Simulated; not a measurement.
# H4O4Os4Br4, r2SCAN: a self-consistent calculation at fixed positions

Program: an electronic-structure code (development build), plane waves with its own PAW datasets. The cell is a known structure type with other elements put in, at an estimated volume. It was generated, and needn't be a real material.

## Input

Lengths are in Å, energies in eV and positions fractional. Keys for the starting density, mixing and convergence are left out.

```yaml
crystal:
  lattice:
    - [6.688134, 0.0, 0.0]
    - [0.0, 3.699491, 0.0]
    - [0.0, 0.0, 9.06855]
  atoms:
    - { symbol: H, position: [0.2985, 0.25, 0.3863] }
    - { symbol: H, position: [0.2015, 0.75, 0.8863] }
    - { symbol: H, position: [0.7985, 0.25, 0.1137] }
    - { symbol: H, position: [0.7015, 0.75, 0.6137] }
    - { symbol: O, position: [0.379, 0.25, 0.4617] }
    - { symbol: O, position: [0.121, 0.75, 0.9617] }
    - { symbol: O, position: [0.879, 0.25, 0.0383] }
    - { symbol: O, position: [0.621, 0.75, 0.5383] }
    - { symbol: Os, position: [0.1941, 0.25, 0.0832] }
    - { symbol: Os, position: [0.3059, 0.75, 0.5832] }
    - { symbol: Os, position: [0.6941, 0.25, 0.4168] }
    - { symbol: Os, position: [0.8059, 0.75, 0.9168] }
    - { symbol: Br, position: [0.0536, 0.75, 0.32] }
    - { symbol: Br, position: [0.4464, 0.25, 0.82] }
    - { symbol: Br, position: [0.5536, 0.75, 0.18] }
    - { symbol: Br, position: [0.9464, 0.25, 0.68] }
kpoints:
  mp_grid: { grid: [3, 5, 2], shift: [0.0, 0.5, 0.0] }
magnetization:
  spin_polarized: false
scf:
  occupations: { method: fermi_dirac }
  lower_state_search: "off"
hamiltonian:
  pseudopotentials: { kind: paw }
  xc: r2scan
basis:
  ecutwfc: 500
```

## Result

- Free energy: -59080.5357 eV per cell, -3692.5335 eV per atom (its zero depends on the PAW datasets)
- Energy extrapolated to zero smearing: -59080.2882 eV per cell
- Valence electrons: 120
- k-points at the start of the run: 12
- Spin: not polarised

Electrons near each atom are the smooth valence density's integral over a sphere (radii in Å: H 0.66, O 0.95, Os 1.40, Br 1.40). The spheres may overlap, only waves up to 11 Å⁻¹ are summed, and the values aren't ionic charges.

| Atom | Electrons |
|---|---|
| H 1 | 1.35 |
| H 2 | 1.35 |
| H 3 | 1.35 |
| H 4 | 1.35 |
| O 5 | 5.95 |
| O 6 | 5.95 |
| O 7 | 5.95 |
| O 8 | 5.95 |
| Os 9 | 14.45 |
| Os 10 | 14.45 |
| Os 11 | 14.45 |
| Os 12 | 14.45 |
| Br 13 | 6.05 |
| Br 14 | 6.05 |
| Br 15 | 6.05 |
| Br 16 | 6.05 |

Long-wave Fourier components of the smooth valence density, as its integral over the cell times exp(-iG·r), in electrons:

| h k l | d, Å | Re | Im |
|---|---|---|---|
| 1 0 1 | 5.383 | 23.2 | 0.00 |
| 1 0 -1 | 5.383 | 23.2 | 0.00 |
| 0 0 2 | 4.534 | 31.3 | 0.00 |
| 1 0 2 | 3.753 | -22.6 | 0.00 |
| 1 0 -2 | 3.753 | 22.6 | 0.00 |
| 0 1 1 | 3.425 | -13.8 | 0.00 |
| 0 1 -1 | 3.425 | 13.8 | 0.00 |
| 2 0 0 | 3.344 | -20.8 | 0.00 |
| 2 0 1 | 3.138 | -14.0 | 0.00 |
| 2 0 -1 | 3.138 | 14.0 | 0.00 |
| 1 1 1 | 3.049 | -18.3 | 0.00 |
| 1 1 -1 | 3.049 | -18.3 | 0.00 |
| 1 -1 1 | 3.049 | 18.3 | 0.00 |
| 1 -1 -1 | 3.049 | 18.3 | 0.00 |

This state isn't known to be the ground state.
